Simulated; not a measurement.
# SnCoSe4Cu2, LDA +U: a self-consistent calculation at fixed positions

Program: an electronic-structure code (development build), plane waves with its own PAW datasets. The cell is a known structure type with other elements put in, at an estimated volume. It was generated, and needn't be a real material.

## Input

Lengths are in Å, energies in eV and positions fractional. Keys for the starting density, mixing and convergence are left out.

```yaml
crystal:
  lattice:
    - [0.0, 5.673612, 0.0]
    - [5.673612, 0.0, 0.0]
    - [2.836806, 2.836806, -5.672456]
  atoms:
    - { symbol: Sn, position: [0.5, 0.5, 0.0] }
    - { symbol: Co, position: [0.0, 0.0, 0.0], spin: 3, spin_axis: [0.31707, 0.70534, -0.63401] }
    - { symbol: Se, position: [0.3753, 0.3753, 0.7336] }
    - { symbol: Se, position: [0.6247, 0.1089, 0.2664] }
    - { symbol: Se, position: [0.8911, 0.8911, 0.7336] }
    - { symbol: Se, position: [0.1089, 0.6247, 0.2664] }
    - { symbol: Cu, position: [0.75, 0.25, 0.5], spin: 1, spin_axis: [-0.44504, 0.09995, 0.88991] }
    - { symbol: Cu, position: [0.25, 0.75, 0.5], spin: 1, spin_axis: [0.31707, 0.70534, -0.63401] }
kpoints:
  mp_grid: { grid: [4, 4, 3], shift: [0.5, 0.5, 0.0] }
magnetization:
  noncollinear: true
  spin_orbit: false
scf:
  occupations: { method: fermi_dirac }
hamiltonian:
  pseudopotentials: { kind: paw }
  xc: lda
  hubbard:
    projectors: all-electron-ortho-atomic
    sites:
      - { species: Co, l: d, u_eff: 4.64 }
      - { species: Cu, l: d, u_eff: 6.5 }
basis:
  ecutwfc: 420
```

## Result

- Free energy: -45585.1204 eV per cell, -5698.1400 eV per atom (its zero depends on the PAW datasets)
- Energy extrapolated to zero smearing: -45585.1163 eV per cell
- Valence electrons: 133
- k-points at the start of the run: 48
- Spin: spinor wavefunctions
- Total spin moment of the cell: about (0.9, 2.1, -1.9) μB

Electrons near each atom are the smooth valence density's integral over a sphere (radii in Å: Sn 1.40, Co 1.39, Se 1.40, Cu 1.40). The spheres may overlap, only waves up to 11 Å⁻¹ are summed, and the values aren't ionic charges. The spin moments are the program's own, under a smooth weight round each atom that overlaps its neighbours', so an atom can show some of a neighbour's spin and they needn't add up to the total.

| Atom | Electrons | Spin moment (x, y, z), μB |
|---|---|---|
| Sn 1 | 12.22 | 0.01, 0.01, -0.01 |
| Co 2 | 16.18 | 0.75, 1.68, -1.50 |
| Se 3 | 15.11 | 0.02, 0.04, -0.03 |
| Se 4 | 15.11 | 0.02, 0.04, -0.03 |
| Se 5 | 15.11 | 0.02, 0.04, -0.03 |
| Se 6 | 15.11 | 0.02, 0.04, -0.03 |
| Cu 7 | 18.64 | 0.01, 0.02, -0.02 |
| Cu 8 | 18.64 | 0.01, 0.02, -0.02 |

Eigenvalues of the Hubbard occupation matrices (spin and orbital together):

- Co 2 3d: 0.16 0.17 0.17 0.98 0.99 0.99 0.99 0.99 0.99 1.00
- Cu 7 3d: 0.98 0.98 0.99 0.99 0.99 0.99 0.99 0.99 0.99 0.99
- Cu 8 3d: 0.98 0.98 0.99 0.99 0.99 0.99 0.99 0.99 0.99 0.99

Long-wave Fourier components of the smooth valence density, as its integral over the cell times exp(-iG·r), in electrons:

| h k l | d, Å | Re | Im |
|---|---|---|---|
| 0 0 1 | 5.673 | -13.9 | 0.00 |
| 0 1 0 | 5.074 | 5.71 | 0.00 |
| 0 1 1 | 5.074 | 5.71 | 0.00 |
| 1 0 0 | 5.074 | 5.71 | 0.00 |
| 1 0 1 | 5.074 | 5.71 | 0.00 |
| 1 1 1 | 4.012 | -8.54 | 0.00 |
| 1 -1 0 | 4.012 | -8.55 | 0.00 |
| 1 1 0 | 3.275 | 52.0 | 45.6 |
| 1 1 2 | 3.275 | 52.0 | -45.6 |
| 1 -1 1 | 3.275 | 52.0 | 45.6 |
| 1 -1 -1 | 3.275 | 52.0 | -45.6 |
| 0 1 2 | 3.147 | 2.61 | 0.00 |
| 0 1 -1 | 3.147 | 2.61 | 0.00 |
| 1 0 2 | 3.147 | 2.61 | 0.00 |

This state isn't known to be the ground state.
